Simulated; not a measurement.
# PSc, r2SCAN: a self-consistent calculation at fixed positions

Program: an electronic-structure code (development build), plane waves with its own PAW datasets. The cell matches entry 2310238 of the Crystallography Open Database, at 1.035 times its volume per atom.

## Input

Lengths are in Å, energies in eV and positions fractional. Keys for the starting density, mixing and convergence are left out.

```yaml
crystal:
  lattice:
    - [0.0, 2.68662266, 2.68662266]
    - [2.68662266, 0.0, 2.68662266]
    - [2.68662266, 2.68662266, 0.0]
  atoms:
    - { symbol: P, position: [0.5, 0.5, 0.5] }
    - { symbol: Sc, position: [0.0, 0.0, 0.0] }
kpoints:
  mp_grid: { grid: [6, 6, 6], shift: [0.0, 0.0, 0.0] }
magnetization:
  spin_polarized: false
scf:
  occupations: { method: tetrahedron }
  lower_state_search: "off"
hamiltonian:
  pseudopotentials: { kind: paw }
  xc: r2scan
basis:
  ecutwfc: 500
```

## Result

- Free energy: -2903.1376 eV per cell, -1451.5688 eV per atom (its zero depends on the PAW datasets)
- Valence electrons: 16
- k-points at the start of the run: 16
- Spin: not polarised

Electrons near each atom are the smooth valence density's integral over a sphere (radii in Å: P 1.39, Sc 1.40). The spheres may overlap, only waves up to 11 Å⁻¹ are summed, and the values aren't ionic charges.

| Atom | Electrons |
|---|---|
| P 1 | 4.68 |
| Sc 2 | 9.50 |

Long-wave Fourier components of the smooth valence density, as its integral over the cell times exp(-iG·r), in electrons:

| h k l | d, Å | Re | Im |
|---|---|---|---|
| 0 0 1 | 3.102 | 4.44 | 0.00 |
| 0 1 0 | 3.102 | 4.44 | 0.00 |
| 1 0 0 | 3.102 | 4.44 | 0.00 |
| 1 1 1 | 3.102 | 4.44 | 0.00 |
| 0 1 1 | 2.687 | 7.06 | 0.00 |
| 1 0 1 | 2.687 | 7.06 | 0.00 |
| 1 1 0 | 2.687 | 7.06 | 0.00 |
| 0 1 -1 | 1.900 | 3.91 | 0.00 |
| 1 0 -1 | 1.900 | 3.91 | 0.00 |
| 1 1 2 | 1.900 | 3.91 | 0.00 |
| 1 2 1 | 1.900 | 3.91 | 0.00 |
| 1 -1 0 | 1.900 | 3.91 | 0.00 |
| 2 1 1 | 1.900 | 3.91 | 0.00 |
| 0 1 2 | 1.620 | 3.03 | 0.00 |

This state isn't known to be the ground state.
